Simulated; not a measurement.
# O4TbBi2I, r2SCAN: a self-consistent calculation at fixed positions

Program: an electronic-structure code (development build), plane waves with its own PAW datasets. The cell is a slab in vacuum. It was generated, and needn't be a real material.

## Input

Lengths are in Å, energies in eV and positions fractional. Keys for the starting density, mixing and convergence are left out.

```yaml
crystal:
  lattice:
    - [3.987576, 0.0, 0.0]
    - [-0.121182, -9.563298, 0.0]
    - [0.0, 0.0, 11.4681]
  atoms:
    - { symbol: O, position: [0.504116, 0.857415, 0.083423] }
    - { symbol: O, position: [0.013933, 0.843476, 0.26575] }
    - { symbol: O, position: [0.47287, 0.143042, 0.08283] }
    - { symbol: O, position: [0.010767, 0.123013, 0.279615] }
    - { symbol: Tb, position: [0.97542, 0.004434, 0.102017] }
    - { symbol: Bi, position: [0.505959, 0.74151, 0.270736] }
    - { symbol: Bi, position: [0.534723, 0.265795, 0.269575] }
    - { symbol: I, position: [0.987136, 0.468519, 0.081682] }
kpoints:
  mp_grid: { grid: [5, 2, 1], shift: [0.0, 0.5, 0.0] }
magnetization:
  spin_polarized: false
scf:
  occupations: { method: fermi_dirac }
  lower_state_search: standard
hamiltonian:
  pseudopotentials: { kind: paw }
  xc: r2scan
basis:
  ecutwfc: 500
```

## Result

- Free energy: -44575.6848 eV per cell, -5571.9606 eV per atom (its zero depends on the PAW datasets)
- Energy extrapolated to zero smearing: -44575.6836 eV per cell
- Valence electrons: 90
- k-points at the start of the run: 5
- Spin: not polarised

Electrons near each atom are the smooth valence density's integral over a sphere (radii in Å: O 0.95, Tb 1.40, Bi 1.40, I 1.40). The spheres may overlap, only waves up to 11 Å⁻¹ are summed, and the values aren't ionic charges.

| Atom | Electrons |
|---|---|
| O 1 | 5.52 |
| O 2 | 5.62 |
| O 3 | 5.53 |
| O 4 | 5.54 |
| Tb 5 | 16.67 |
| Bi 6 | 12.57 |
| Bi 7 | 12.48 |
| I 8 | 15.02 |

Long-wave Fourier components of the smooth valence density, as its integral over the cell times exp(-iG·r), in electrons:

| h k l | d, Å | Re | Im |
|---|---|---|---|
| 0 0 1 | 11.468 | 34.0 | -64.5 |
| 0 1 0 | 9.563 | 14.8 | -2.84 |
| 0 1 1 | 7.345 | 4.76 | -14.6 |
| 0 1 -1 | 7.345 | 6.61 | 8.95 |
| 0 0 2 | 5.734 | -16.4 | -28.5 |
| 0 1 2 | 4.918 | -6.56 | -9.75 |
| 0 1 -2 | 4.918 | -1.81 | 4.89 |
| 0 2 0 | 4.782 | 1.06 | 4.94 |
| 0 2 1 | 4.413 | 25.2 | 13.4 |
| 0 2 -1 | 4.413 | 20.0 | -5.02 |
| 1 0 0 | 3.987 | 6.38 | 4.06 |
| 0 0 3 | 3.823 | 7.14 | -8.06 |
| 1 0 1 | 3.766 | 15.8 | 1.40 |
| 1 0 -1 | 3.766 | 9.88 | 1.94 |

This state isn't known to be the ground state.
